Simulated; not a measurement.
# PrO3Co, r2SCAN with spin-orbit coupling: a self-consistent calculation at fixed positions

Program: an electronic-structure code (development build), plane waves with its own PAW datasets. The cell matches entry 4124853 of the Crystallography Open Database, at 1.032 times its volume per atom.

## Input

Lengths are in Å, energies in eV and positions fractional. Keys for the starting density, mixing and convergence are left out.

```yaml
crystal:
  lattice:
    - [3.81922, 0.0, 0.0]
    - [0.0, 3.81922, 0.0]
    - [0.0, 0.0, 3.81922]
  atoms:
    - { symbol: Pr, position: [0.0, 0.0, 0.0], spin: 2, spin_axis: [0.0, 0.0, 1.0] }
    - { symbol: O, position: [0.5, 0.5, 0.0] }
    - { symbol: O, position: [0.0, 0.5, 0.5] }
    - { symbol: O, position: [0.5, 0.0, 0.5] }
    - { symbol: Co, position: [0.5, 0.5, 0.5], spin: -3, spin_axis: [0.0, 0.0, 1.0] }
kpoints:
  mp_grid: { grid: [5, 5, 5], shift: [0.0, 0.0, 0.0] }
magnetization:
  noncollinear: true
  spin_orbit: true
scf:
  occupations: { method: fermi_dirac }
hamiltonian:
  pseudopotentials: { kind: paw_fr }
  xc: r2scan
basis:
  ecutwfc: 500
```

## Result

- Free energy: -13773.5591 eV per cell, -2754.7118 eV per atom (its zero depends on the PAW datasets)
- Energy extrapolated to zero smearing: -13773.4920 eV per cell
- Valence electrons: 48
- k-points at the start of the run: 18
- Spin: spinor wavefunctions
- Total spin moment of the cell: about (0.0, 0.0, 1.0) μB

Electrons near each atom are the smooth valence density's integral over a sphere (radii in Å: Pr 1.40, O 0.95, Co 1.39). The spheres may overlap, only waves up to 11 Å⁻¹ are summed, and the values aren't ionic charges. The spin moments are the program's own, under a smooth weight round each atom that overlaps its neighbours', so an atom can show some of a neighbour's spin and they needn't add up to the total.

| Atom | Electrons | Spin moment (x, y, z), μB |
|---|---|---|
| Pr 1 | 10.25 | 0.00, 0.00, 1.84 |
| O 2 | 5.73 | 0.00, 0.00, -0.07 |
| O 3 | 5.73 | 0.00, 0.00, -0.09 |
| O 4 | 5.73 | 0.00, 0.00, -0.09 |
| Co 5 | 17.85 | 0.00, 0.00, -1.00 |

Long-wave Fourier components of the smooth valence density, as its integral over the cell times exp(-iG·r), in electrons:

| h k l | d, Å | Re | Im |
|---|---|---|---|
| 0 0 1 | 3.819 | -11.5 | 0.00 |
| 0 1 0 | 3.819 | -11.5 | 0.00 |
| 1 0 0 | 3.819 | -11.5 | 0.00 |
| 0 1 1 | 2.701 | 12.3 | 0.00 |
| 0 1 -1 | 2.701 | 12.3 | 0.00 |
| 1 0 1 | 2.701 | 12.3 | 0.00 |
| 1 0 -1 | 2.701 | 12.3 | 0.00 |
| 1 1 0 | 2.701 | 12.4 | 0.00 |
| 1 -1 0 | 2.701 | 12.4 | 0.00 |
| 1 1 1 | 2.205 | 3.20 | 0.00 |
| 1 1 -1 | 2.205 | 3.20 | 0.00 |
| 1 -1 1 | 2.205 | 3.20 | 0.00 |
| 1 -1 -1 | 2.205 | 3.20 | 0.00 |
| 0 0 2 | 1.910 | 19.6 | 0.00 |

This state isn't known to be the ground state. An open f shell has many self-consistent states, and a run often ends in a higher one.
